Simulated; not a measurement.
# La2O6Mn2, a composed functional: a self-consistent calculation at fixed positions

Program: an electronic-structure code (development build), plane waves with its own PAW datasets. The cell is strained, with displaced atoms. It was generated, and needn't be a real material.

## Input

Lengths are in Å, energies in eV and positions fractional. Keys for the starting density, mixing and convergence are left out.

```yaml
crystal:
  lattice:
    - [3.975888, -0.029321, -3.923437]
    - [0.034515, 3.949393, 0.063836]
    - [4.200498, 0.098351, 4.148048]
  atoms:
    - { symbol: La, position: [0.007448, 0.997727, 0.008605] }
    - { symbol: La, position: [0.501736, 0.993292, 0.486805] }
    - { symbol: O, position: [0.248105, 0.503755, 0.230062] }
    - { symbol: O, position: [0.765751, 0.508552, 0.726807] }
    - { symbol: O, position: [0.249193, 0.505159, 0.751097] }
    - { symbol: O, position: [0.745715, 0.503858, 0.252875] }
    - { symbol: O, position: [0.986188, 0.997312, 0.510292] }
    - { symbol: O, position: [0.504492, 0.992789, 0.997604] }
    - { symbol: Mn, position: [0.997298, 0.493787, 0.488936], spin: 4.5 }
    - { symbol: Mn, position: [0.494217, 0.495939, 0.987869], spin: 4.5 }
kpoints:
  mp_grid: { grid: [3, 5, 3], shift: [0.5, 0.0, 0.5] }
magnetization:
  spin_polarized: true
scf:
  occupations: { method: fermi_dirac }
hamiltonian:
  pseudopotentials: { kind: paw }
  xc:
    exchange: { pbe: { weight: 1.0, kappa: 0.617, mu: 0.1442 } }
    correlation: { pbe: { weight: 1.0, beta: 0.0597 } }
basis:
  ecutwfc: 420
```

## Result

- Free energy: -23468.3698 eV per cell, -2346.8370 eV per atom (its zero depends on the PAW datasets)
- Energy extrapolated to zero smearing: -23468.3422 eV per cell
- Valence electrons: 88
- k-points at the start of the run: 23
- Spin: collinear
- Total spin moment of the cell: about 7.8 μB

Electrons near each atom are the smooth valence density's integral over a sphere (radii in Å: La 1.40, O 0.95, Mn 1.40). The spheres may overlap, only waves up to 11 Å⁻¹ are summed, and the values aren't ionic charges. The spin moments are the program's own, from other spheres that don't overlap.

| Atom | Electrons | Spin moment, μB |
|---|---|---|
| La 1 | 8.02 | 0.02 |
| La 2 | 8.01 | 0.02 |
| O 3 | 5.64 | 0.06 |
| O 4 | 5.62 | 0.05 |
| O 5 | 5.61 | 0.05 |
| O 6 | 5.62 | 0.05 |
| O 7 | 5.63 | 0.05 |
| O 8 | 5.64 | 0.06 |
| Mn 9 | 15.12 | 3.06 |
| Mn 10 | 14.97 | 3.24 |

Long-wave Fourier components of the smooth valence density, as its integral over the cell times exp(-iG·r), in electrons:

| h k l | d, Å | Re | Im |
|---|---|---|---|
| 0 0 1 | 5.900 | -0.15 | -0.55 |
| 1 0 0 | 5.585 | 0.48 | 0.10 |
| 1 0 1 | 4.083 | -22.1 | -3.53 |
| 1 0 -1 | 4.030 | -22.4 | -2.13 |
| 0 1 0 | 3.947 | -22.2 | 0.58 |
| 0 1 1 | 3.334 | -0.02 | -0.19 |
| 1 -1 0 | 3.240 | -0.30 | 1.00 |
| 0 1 -1 | 3.230 | 0.33 | 0.43 |
| 1 1 0 | 3.207 | -0.53 | 0.24 |
| 0 0 2 | 2.950 | 19.1 | 0.57 |
| 1 -1 -1 | 2.865 | 18.6 | -0.59 |
| 1 1 1 | 2.861 | 18.3 | 3.12 |
| 1 -1 1 | 2.816 | 18.1 | 2.10 |
| 2 0 0 | 2.792 | 18.0 | 1.59 |

This state isn't known to be the ground state.
